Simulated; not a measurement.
# Co2Bi4O8, PBE: a self-consistent calculation at fixed positions

Program: an electronic-structure code (development build), plane waves with its own PAW datasets. The cell is a known structure type with other elements put in, then strained and with its atoms displaced. It was generated, and needn't be a real material.

## Input

Lengths are in Å, energies in eV and positions fractional. Keys for the starting density, mixing and convergence are left out.

```yaml
crystal:
  lattice:
    - [0.06946, -0.112734, 5.882485]
    - [4.404236, -4.257103, 3.074197]
    - [4.334562, 4.256889, -2.972821]
  atoms:
    - { symbol: Co, position: [0.224603, 0.982801, 0.992603] }
    - { symbol: Co, position: [0.665882, 0.00194, 0.001817] }
    - { symbol: Bi, position: [0.344564, 0.825207, 0.507861] }
    - { symbol: Bi, position: [0.170772, 0.509733, 0.864502] }
    - { symbol: Bi, position: [0.653267, 0.138988, 0.469271] }
    - { symbol: Bi, position: [0.820302, 0.505732, 0.147132] }
    - { symbol: O, position: [0.807602, 0.921357, 0.288963] }
    - { symbol: O, position: [0.730052, 0.697724, 0.877885] }
    - { symbol: O, position: [0.44417, 0.113992, 0.710442] }
    - { symbol: O, position: [0.565924, 0.291935, 0.12268] }
    - { symbol: O, position: [0.272067, 0.09478, 0.312811] }
    - { symbol: O, position: [0.368894, 0.705874, 0.110365] }
    - { symbol: O, position: [0.071116, 0.88847, 0.689009] }
    - { symbol: O, position: [0.985185, 0.290861, 0.916616] }
kpoints:
  mp_grid: { grid: [4, 3, 3], shift: [0.0, 0.0, 0.5] }
magnetization:
  spin_polarized: false
scf:
  occupations: { method: fermi_dirac }
  lower_state_search: "off"
hamiltonian:
  pseudopotentials: { kind: paw }
  xc: pbe
basis:
  ecutwfc: 420
```

## Result

- Free energy: -64369.5291 eV per cell, -4597.8235 eV per atom (its zero depends on the PAW datasets)
- Energy extrapolated to zero smearing: -64369.3790 eV per cell
- Valence electrons: 142
- k-points at the start of the run: 19
- Spin: not polarised

Electrons near each atom are the smooth valence density's integral over a sphere (radii in Å: Co 1.39, Bi 1.40, O 0.95). The spheres may overlap, only waves up to 11 Å⁻¹ are summed, and the values aren't ionic charges.

| Atom | Electrons |
|---|---|
| Co 1 | 17.12 |
| Co 2 | 17.42 |
| Bi 3 | 12.65 |
| Bi 4 | 12.74 |
| Bi 5 | 13.08 |
| Bi 6 | 12.76 |
| O 7 | 5.81 |
| O 8 | 5.65 |
| O 9 | 5.59 |
| O 10 | 5.65 |
| O 11 | 5.64 |
| O 12 | 5.68 |
| O 13 | 5.64 |
| O 14 | 5.63 |

Long-wave Fourier components of the smooth valence density, as its integral over the cell times exp(-iG·r), in electrons:

| h k l | d, Å | Re | Im |
|---|---|---|---|
| 0 0 1 | 6.056 | 32.5 | -2.50 |
| 0 1 0 | 6.052 | 31.9 | 3.38 |
| 1 1 0 | 4.931 | -6.68 | -1.51 |
| 1 1 -1 | 4.905 | -7.08 | -2.77 |
| 1 0 -1 | 4.825 | -6.61 | -4.77 |
| 1 0 0 | 4.730 | -10.6 | -2.07 |
| 0 1 1 | 4.369 | -9.19 | -0.80 |
| 0 1 -1 | 4.198 | -1.82 | 1.11 |
| 1 2 0 | 3.294 | 18.0 | 12.8 |
| 1 2 -1 | 3.248 | -19.7 | -11.3 |
| 1 1 1 | 3.240 | -17.3 | -10.7 |
| 1 0 -2 | 3.232 | -19.3 | -11.1 |
| 1 1 -2 | 3.219 | 15.9 | 7.95 |
| 1 -1 -1 | 3.179 | 9.01 | 3.77 |

This state isn't known to be the ground state.
